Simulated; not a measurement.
# PdO2Ag2, HSE06: a self-consistent calculation at fixed positions

Program: an electronic-structure code (development build), plane waves with its own PAW datasets. The cell matches entry 1509691 of the Crystallography Open Database, at 0.986 times its volume per atom.

## Input

Lengths are in Å, energies in eV and positions fractional. Keys for the starting density, mixing and convergence are left out.

```yaml
crystal:
  lattice:
    - [0.0, 2.993666, 0.0]
    - [4.533472, 0.0, 0.0]
    - [2.266736, 1.496833, -4.925201]
  atoms:
    - { symbol: Pd, position: [0.0, 0.0, 0.0], spin: 1.0 }
    - { symbol: O, position: [0.3627, 0.8627, 0.2746] }
    - { symbol: O, position: [0.6373, 0.1373, 0.7254] }
    - { symbol: Ag, position: [0.35758, 0.35758, 0.28484] }
    - { symbol: Ag, position: [0.64242, 0.64242, 0.71516] }
kpoints:
  mp_grid: { grid: [4, 3, 2], shift: [0, 0, 0] }
magnetization:
  spin_polarized: true
scf:
  occupations: { method: fermi_dirac }
hamiltonian:
  pseudopotentials: { kind: paw }
  xc: hse06
basis:
  ecutwfc: 420
```

## Result

The hybrid ran on the mesh above. Its free energy and density were then corrected to a 6×5×4 mesh, by adding the change that a PBE run showed between the two meshes.

- Free energy: -23293.2730 eV per cell, -4658.6546 eV per atom (its zero depends on the PAW datasets)
- Valence electrons: 68
- k-points at the start of the run: 14
- Spin: collinear, with every site's spin moment under 0.01 μB

Electrons near each atom are the smooth valence density's integral over a sphere (radii in Å: Pd 1.40, O 0.95, Ag 1.40). The spheres may overlap, only waves up to 11 Å⁻¹ are summed, and the values aren't ionic charges.

| Atom | Electrons |
|---|---|
| Pd 1 | 17.69 |
| O 2 | 5.66 |
| O 3 | 5.66 |
| Ag 4 | 18.01 |
| Ag 5 | 18.01 |

Long-wave Fourier components of the smooth valence density, as its integral over the cell times exp(-iG·r), in electrons:

| h k l | d, Å | Re | Im |
|---|---|---|---|
| 0 0 1 | 4.925 | 6.41 | 0.00 |
| 0 1 0 | 4.118 | 1.75 | 0.00 |
| 0 1 1 | 4.118 | 1.75 | 0.00 |
| 1 0 0 | 2.864 | -9.72 | 0.00 |
| 1 0 1 | 2.864 | -9.72 | 0.00 |
| 0 1 -1 | 2.659 | 24.1 | 0.00 |
| 0 1 2 | 2.659 | 24.1 | 0.00 |
| 1 1 1 | 2.498 | 23.9 | 0.00 |
| 1 -1 0 | 2.498 | 23.9 | 0.00 |
| 0 0 2 | 2.463 | -17.0 | 0.00 |
| 0 2 1 | 2.267 | 35.4 | 0.00 |
| 1 1 0 | 2.228 | 5.55 | 0.00 |
| 1 1 2 | 2.228 | 5.55 | 0.00 |
| 1 -1 1 | 2.228 | 5.55 | 0.00 |

This state isn't known to be the ground state.
